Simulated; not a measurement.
# Pd4Hg2La4, a composed functional: a self-consistent calculation at fixed positions

Program: an electronic-structure code (development build), plane waves with its own PAW datasets. The cell is a known structure type with other elements put in, then strained and with its atoms displaced. It was generated, and needn't be a real material.

## Input

Lengths are in Å, energies in eV and positions fractional. Keys for the starting density, mixing and convergence are left out.

```yaml
crystal:
  lattice:
    - [7.916984, 0.058153, 0.070462]
    - [0.058153, 8.239516, -0.213481]
    - [0.03486, -0.105617, 4.006629]
  atoms:
    - { symbol: Pd, position: [0.376431, 0.875247, 0.995468] }
    - { symbol: Pd, position: [0.127922, 0.375244, 0.006023] }
    - { symbol: Pd, position: [0.62196, 0.120741, 0.993316] }
    - { symbol: Pd, position: [0.879647, 0.618984, 0.995959] }
    - { symbol: Hg, position: [0.99891, 0.995272, 0.003618] }
    - { symbol: Hg, position: [0.505769, 0.494695, 0.996612] }
    - { symbol: La, position: [0.171925, 0.677428, 0.496949] }
    - { symbol: La, position: [0.32168, 0.180308, 0.507963] }
    - { symbol: La, position: [0.811349, 0.31287, 0.491686] }
    - { symbol: La, position: [0.685963, 0.816754, 0.50754] }
kpoints:
  mp_grid: { grid: [1, 1, 3], shift: [0, 0, 0] }
magnetization:
  spin_polarized: false
scf:
  occupations: { method: fermi_dirac }
hamiltonian:
  pseudopotentials: { kind: paw }
  xc:
    exchange: pbe
    correlation: pbe
    exx: { coeff: 0.432, omega: 0.238 }
basis:
  ecutwfc: 420
```

## Result

The hybrid ran on the mesh above. Its free energy and density were then corrected to a 3×3×5 mesh, by adding the change that a PBE run showed between the two meshes.

- Free energy: -80588.0810 eV per cell, -8058.8081 eV per atom (its zero depends on the PAW datasets)
- Valence electrons: 156
- k-points at the start of the run: 2
- Spin: not polarised

Electrons near each atom are the smooth valence density's integral over a sphere (radii in Å: Pd 1.40, Hg 1.40, La 1.40). The spheres may overlap, only waves up to 11 Å⁻¹ are summed, and the values aren't ionic charges.

| Atom | Electrons |
|---|---|
| Pd 1 | 17.35 |
| Pd 2 | 17.38 |
| Pd 3 | 17.40 |
| Pd 4 | 17.40 |
| Hg 5 | 18.57 |
| Hg 6 | 18.57 |
| La 7 | 8.09 |
| La 8 | 8.10 |
| La 9 | 8.10 |
| La 10 | 8.10 |

Long-wave Fourier components of the smooth valence density, as its integral over the cell times exp(-iG·r), in electrons:

| h k l | d, Å | Re | Im |
|---|---|---|---|
| 0 1 0 | 8.230 | -0.06 | -0.37 |
| 1 0 0 | 7.915 | -0.01 | 0.70 |
| 1 1 0 | 5.749 | -3.56 | 1.84 |
| 1 -1 0 | 5.663 | -3.33 | -2.02 |
| 0 2 0 | 4.115 | 16.8 | 1.38 |
| 0 0 1 | 4.002 | 63.5 | 0.96 |
| 2 0 0 | 3.958 | 16.3 | -1.30 |
| 0 1 -1 | 3.676 | 0.48 | -0.58 |
| 1 2 0 | 3.674 | 23.3 | 0.18 |
| 1 -2 0 | 3.629 | -22.9 | 1.73 |
| 1 0 1 | 3.598 | -0.81 | -2.03 |
| 2 1 0 | 3.588 | -22.5 | 2.51 |
| 2 -1 0 | 3.546 | 23.0 | 0.26 |
| 1 0 -1 | 3.546 | 0.29 | 1.49 |

This state isn't known to be the ground state.
